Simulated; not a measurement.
# Yb4Au4Sb4, PBE: a self-consistent calculation at fixed positions

Program: an electronic-structure code (development build), plane waves with its own PAW datasets. The cell matches entry 1510287 of the Crystallography Open Database, at 0.998 times its volume per atom.

## Input

Lengths are in Å, energies in eV and positions fractional. Keys for the starting density, mixing and convergence are left out.

```yaml
crystal:
  lattice:
    - [2.22430106, 3.85260735, 0.0]
    - [-2.22430106, 3.85260735, 7.98889801]
    - [4.44860212, 0.0, 7.98889801]
  atoms:
    - { symbol: Yb, position: [0.375, 0.625, 0.625] }
    - { symbol: Yb, position: [0.875, 0.125, 0.125] }
    - { symbol: Yb, position: [0.125, 0.875, 0.875] }
    - { symbol: Yb, position: [0.625, 0.375, 0.375] }
    - { symbol: Au, position: [0.478, 0.1887, 0.8553] }
    - { symbol: Au, position: [0.978, 0.6887, 0.3553] }
    - { symbol: Au, position: [0.22795, 0.10535, 0.43865] }
    - { symbol: Au, position: [0.72795, 0.60535, 0.93865] }
    - { symbol: Sb, position: [0.26, 0.4067, 0.0733] }
    - { symbol: Sb, position: [0.76, 0.9067, 0.5733] }
    - { symbol: Sb, position: [0.00995, 0.32335, 0.65665] }
    - { symbol: Sb, position: [0.50995, 0.82335, 0.15665] }
kpoints:
  mp_grid: { grid: [4, 3, 3], shift: [0.0, 0.5, 0.5] }
magnetization:
  spin_polarized: true
scf:
  occupations: { method: fermi_dirac }
hamiltonian:
  pseudopotentials: { kind: paw }
  xc: pbe
basis:
  ecutwfc: 420
```

## Result

- Free energy: -133723.5619 eV per cell, -11143.6302 eV per atom (its zero depends on the PAW datasets)
- Energy extrapolated to zero smearing: -133723.4070 eV per cell
- Valence electrons: 232
- k-points at the start of the run: 19
- Spin: collinear, with every site's spin moment under 0.01 μB

Electrons near each atom are the smooth valence density's integral over a sphere (radii in Å: Yb 1.40, Au 1.40, Sb 1.40). The spheres may overlap, only waves up to 11 Å⁻¹ are summed, and the values aren't ionic charges.

| Atom | Electrons |
|---|---|
| Yb 1 | 22.09 |
| Yb 2 | 22.09 |
| Yb 3 | 22.09 |
| Yb 4 | 22.09 |
| Au 5 | 18.09 |
| Au 6 | 18.09 |
| Au 7 | 18.09 |
| Au 8 | 18.09 |
| Sb 9 | 13.39 |
| Sb 10 | 13.39 |
| Sb 11 | 13.39 |
| Sb 12 | 13.39 |

Long-wave Fourier components of the smooth valence density, as its integral over the cell times exp(-iG·r), in electrons:

| h k l | d, Å | Re | Im |
|---|---|---|---|
| 0 2 2 | 3.994 | 14.9 | -19.3 |
| 1 1 0 | 3.853 | 25.2 | 0.00 |
| 0 1 -1 | 3.853 | 25.2 | 0.02 |
| 1 0 1 | 3.853 | 25.2 | -0.02 |
| 1 0 -1 | 3.470 | -16.8 | 9.59 |
| 1 2 1 | 3.470 | 16.8 | 9.59 |
| 0 0 2 | 3.470 | 16.8 | 9.60 |
| 1 -1 0 | 3.470 | 16.8 | -9.58 |
| 0 2 0 | 3.470 | -16.8 | -9.58 |
| 1 1 2 | 3.470 | -16.8 | -9.60 |
| 1 -1 -2 | 2.773 | -97.1 | -7.19 |
| 1 3 2 | 2.773 | -97.1 | 7.19 |
| 0 1 3 | 2.773 | -97.2 | 7.18 |
| 1 -2 -1 | 2.773 | -97.2 | -7.20 |

This state isn't known to be the ground state.
